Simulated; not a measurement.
# Bi2Fe2O6, PBE +U: a self-consistent calculation at fixed positions

Program: an electronic-structure code (development build), plane waves with its own PAW datasets. The cell is strained, with displaced atoms. It was generated, and needn't be a real material.

## Input

Lengths are in Å, energies in eV and positions fractional. Keys for the starting density, mixing and convergence are left out.

```yaml
crystal:
  lattice:
    - [5.685588, -0.118323, 0.031837]
    - [-2.945265, 4.823351, 0.013834]
    - [-2.850567, 1.675699, 4.496984]
  atoms:
    - { symbol: Bi, position: [0.974877, 0.966212, 0.979428] }
    - { symbol: Bi, position: [0.515607, 0.47634, 0.531531] }
    - { symbol: Fe, position: [0.231419, 0.767991, 0.670909] }
    - { symbol: Fe, position: [0.729394, 0.27444, 0.167655] }
    - { symbol: O, position: [0.452627, 0.086777, 0.870826] }
    - { symbol: O, position: [0.964542, 0.471639, 0.892067] }
    - { symbol: O, position: [0.542512, 0.598511, 0.872745] }
    - { symbol: O, position: [0.496466, 0.123366, 0.401551] }
    - { symbol: O, position: [0.985747, 0.530278, 0.355367] }
    - { symbol: O, position: [0.912494, 0.00038, 0.320855] }
kpoints:
  mp_grid: { grid: [4, 4, 4], shift: [0.0, 0.0, 0.0] }
magnetization:
  spin_polarized: false
scf:
  occupations: { method: fermi_dirac, width: 0.0267 }
  lower_state_search: "off"
hamiltonian:
  pseudopotentials: { kind: paw }
  xc: pbe
  hubbard:
    projectors: all-electron-ortho-atomic
    sites: [{ species: Fe, l: d, u_eff: 6.72 }]
basis:
  ecutwfc: 420
```

## Result

- Free energy: -37144.0727 eV per cell, -3714.4073 eV per atom (its zero depends on the PAW datasets)
- Energy extrapolated to zero smearing: -37144.0660 eV per cell
- Valence electrons: 98
- k-points at the start of the run: 36
- Spin: not polarised

Electrons near each atom are the smooth valence density's integral over a sphere (radii in Å: Bi 1.40, Fe 1.40, O 0.95). The spheres may overlap, only waves up to 11 Å⁻¹ are summed, and the values aren't ionic charges.

| Atom | Electrons |
|---|---|
| Bi 1 | 12.65 |
| Bi 2 | 12.83 |
| Fe 3 | 15.88 |
| Fe 4 | 17.01 |
| O 5 | 5.74 |
| O 6 | 5.67 |
| O 7 | 5.70 |
| O 8 | 5.62 |
| O 9 | 5.68 |
| O 10 | 5.63 |

Eigenvalues of the Hubbard occupation matrices (for one spin):

- Fe 3 3d: 0.12 0.17 0.97 0.98 0.98
- Fe 4 3d: 0.24 0.30 0.66 0.98 0.98

Long-wave Fourier components of the smooth valence density, as its integral over the cell times exp(-iG·r), in electrons:

| h k l | d, Å | Re | Im |
|---|---|---|---|
| 1 -1 -1 | 4.661 | 0.48 | -0.12 |
| 1 0 0 | 4.538 | -0.79 | 6.82 |
| 0 0 1 | 4.503 | 1.98 | 2.60 |
| 0 1 0 | 4.472 | -1.78 | -2.56 |
| 1 -1 0 | 4.011 | -13.2 | -14.2 |
| 0 1 1 | 3.915 | -11.7 | -10.4 |
| 1 0 -1 | 3.877 | -9.97 | 19.0 |
| 2 -1 -1 | 2.841 | 28.5 | -1.11 |
| 1 -2 -1 | 2.822 | 25.8 | -5.33 |
| 1 -1 -2 | 2.789 | 22.5 | -11.3 |
| 1 0 1 | 2.782 | 30.0 | 4.86 |
| 0 1 -1 | 2.738 | 26.8 | -3.67 |
| 1 1 0 | 2.722 | 26.1 | 4.21 |
| 2 -2 -1 | 2.447 | -0.87 | -1.04 |

This state isn't known to be the ground state.
